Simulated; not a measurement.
# Ca2Ti2O6, PBE +U: a self-consistent calculation at fixed positions

Program: an electronic-structure code (development build), plane waves with its own PAW datasets. The cell matches entry 1567490 of the Crystallography Open Database, at 1.022 times its volume per atom.

## Input

Lengths are in Å, energies in eV and positions fractional. Keys for the starting density, mixing and convergence are left out.

```yaml
crystal:
  lattice:
    - [7.8499201, 0.0, 0.0]
    - [0.0, 3.92496005, 0.0]
    - [0.0, 0.0, 3.92496005]
  atoms:
    - { symbol: Ca, position: [0.0, 0.0, 0.0] }
    - { symbol: Ca, position: [0.5, 0.0, 0.0] }
    - { symbol: Ti, position: [0.25, 0.5, 0.5] }
    - { symbol: Ti, position: [0.75, 0.5, 0.5] }
    - { symbol: O, position: [0.0, 0.5, 0.5] }
    - { symbol: O, position: [0.5, 0.5, 0.5] }
    - { symbol: O, position: [0.25, 0.0, 0.5] }
    - { symbol: O, position: [0.75, 0.0, 0.5] }
    - { symbol: O, position: [0.25, 0.5, 0.0] }
    - { symbol: O, position: [0.75, 0.5, 0.0] }
kpoints:
  mp_grid: { grid: [3, 5, 5], shift: [0.0, 0.0, 0.0] }
magnetization:
  spin_polarized: true
scf:
  occupations: { method: fermi_dirac }
hamiltonian:
  pseudopotentials: { kind: paw }
  xc: pbe
  hubbard:
    projectors: all-electron-ortho-atomic
    sites: [{ species: Ti, l: d, u_eff: 4.52 }]
total_charge: 1
basis:
  ecutwfc: 420
```

## Result

- Free energy: -12054.4243 eV per cell, -1205.4424 eV per atom (its zero depends on the PAW datasets)
- Energy extrapolated to zero smearing: -12054.3536 eV per cell
- Valence electrons: 79
- k-points at the start of the run: 12
- Spin: collinear, with every site's spin moment under 0.01 μB

Electrons near each atom are the smooth valence density's integral over a sphere (radii in Å: Ca 1.40, Ti 1.40, O 0.95). The spheres may overlap, only waves up to 11 Å⁻¹ are summed, and the values aren't ionic charges.

| Atom | Electrons |
|---|---|
| Ca 1 | 8.26 |
| Ca 2 | 8.26 |
| Ti 3 | 11.77 |
| Ti 4 | 11.77 |
| O 5 | 5.67 |
| O 6 | 5.67 |
| O 7 | 5.67 |
| O 8 | 5.67 |
| O 9 | 5.67 |
| O 10 | 5.67 |

Long-wave Fourier components of the smooth valence density, as its integral over the cell times exp(-iG·r), in electrons:

| h k l | d, Å | Re | Im |
|---|---|---|---|
| 0 0 1 | 3.925 | -13.7 | 0.00 |
| 0 1 0 | 3.925 | -13.7 | 0.00 |
| 2 0 0 | 3.925 | -13.7 | 0.00 |
| 0 1 1 | 2.775 | 15.2 | 0.00 |
| 0 1 -1 | 2.775 | 15.2 | 0.00 |
| 2 0 1 | 2.775 | 15.2 | 0.00 |
| 2 0 -1 | 2.775 | 15.2 | 0.00 |
| 2 1 0 | 2.775 | 15.2 | 0.00 |
| 2 -1 0 | 2.775 | 15.2 | 0.00 |
| 2 1 1 | 2.266 | 18.8 | 0.00 |
| 2 1 -1 | 2.266 | 18.8 | 0.00 |
| 2 -1 1 | 2.266 | 18.8 | 0.00 |
| 2 -1 -1 | 2.266 | 18.8 | 0.00 |
| 0 0 2 | 1.962 | 33.8 | 0.00 |

This state isn't known to be the ground state.
